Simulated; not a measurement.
# Cl4Be2, a composed functional: a self-consistent calculation at fixed positions

Program: an electronic-structure code (development build), plane waves with its own PAW datasets. The cell is strained, with displaced atoms. It was generated, and needn't be a real material.

## Input

Lengths are in Å, energies in eV and positions fractional. Keys for the starting density, mixing and convergence are left out.

```yaml
crystal:
  lattice:
    - [0.002786, 0.056178, 5.386229]
    - [5.282585, 0.050229, 0.002817]
    - [2.686502, 5.072873, -2.639005]
  atoms:
    - { symbol: Cl, position: [0.134486, 0.056248, 0.286658] }
    - { symbol: Cl, position: [0.893762, 0.936013, 0.71982] }
    - { symbol: Cl, position: [0.375211, 0.307133, 0.809799] }
    - { symbol: Cl, position: [0.595807, 0.63976, 0.230989] }
    - { symbol: Be, position: [0.272819, 0.015997, 0.984456] }
    - { symbol: Be, position: [0.786958, 0.014333, 0.99676] }
kpoints:
  mp_grid: { grid: [4, 4, 4], shift: [0.5, 0.5, 0.5] }
magnetization:
  spin_polarized: false
scf:
  occupations: { method: gaussian, width: 0.0181 }
  lower_state_search: "off"
hamiltonian:
  pseudopotentials: { kind: paw }
  xc:
    exchange: { pbe: { weight: 1.0, kappa: 0.855, mu: 0.2191 } }
    correlation: pbesol
basis:
  ecutwfc: 420
```

## Result

- Free energy: -4524.5611 eV per cell, -754.0935 eV per atom (its zero depends on the PAW datasets)
- Energy extrapolated to zero smearing: -4524.5611 eV per cell
- Valence electrons: 32
- k-points at the start of the run: 32
- Spin: not polarised

Electrons near each atom are the smooth valence density's integral over a sphere (radii in Å: Cl 1.28, Be 1.31). The spheres may overlap, only waves up to 11 Å⁻¹ are summed, and the values aren't ionic charges.

| Atom | Electrons |
|---|---|
| Cl 1 | 6.19 |
| Cl 2 | 6.19 |
| Cl 3 | 6.39 |
| Cl 4 | 6.21 |
| Be 5 | 2.67 |
| Be 6 | 1.68 |

Long-wave Fourier components of the smooth valence density, as its integral over the cell times exp(-iG·r), in electrons:

| h k l | d, Å | Re | Im |
|---|---|---|---|
| 0 0 1 | 5.074 | 2.66 | -0.29 |
| 1 0 0 | 4.799 | -0.36 | -1.50 |
| 0 1 1 | 4.722 | 3.76 | 0.26 |
| 1 0 -1 | 4.717 | -2.89 | -2.36 |
| 0 1 0 | 4.650 | 6.57 | -0.76 |
| 1 1 0 | 3.772 | 2.35 | -0.76 |
| 1 -1 -1 | 3.769 | 0.55 | -0.26 |
| 1 1 1 | 3.069 | -14.1 | -0.47 |
| 1 -1 0 | 3.028 | 13.2 | -1.30 |
| 1 -1 -2 | 3.024 | -14.1 | -0.85 |
| 1 1 -1 | 2.988 | 11.4 | 2.15 |
| 1 0 1 | 2.892 | -2.51 | 0.34 |
| 0 1 2 | 2.873 | 1.52 | -0.37 |
| 1 0 -2 | 2.838 | -4.00 | 1.05 |

This state isn't known to be the ground state.
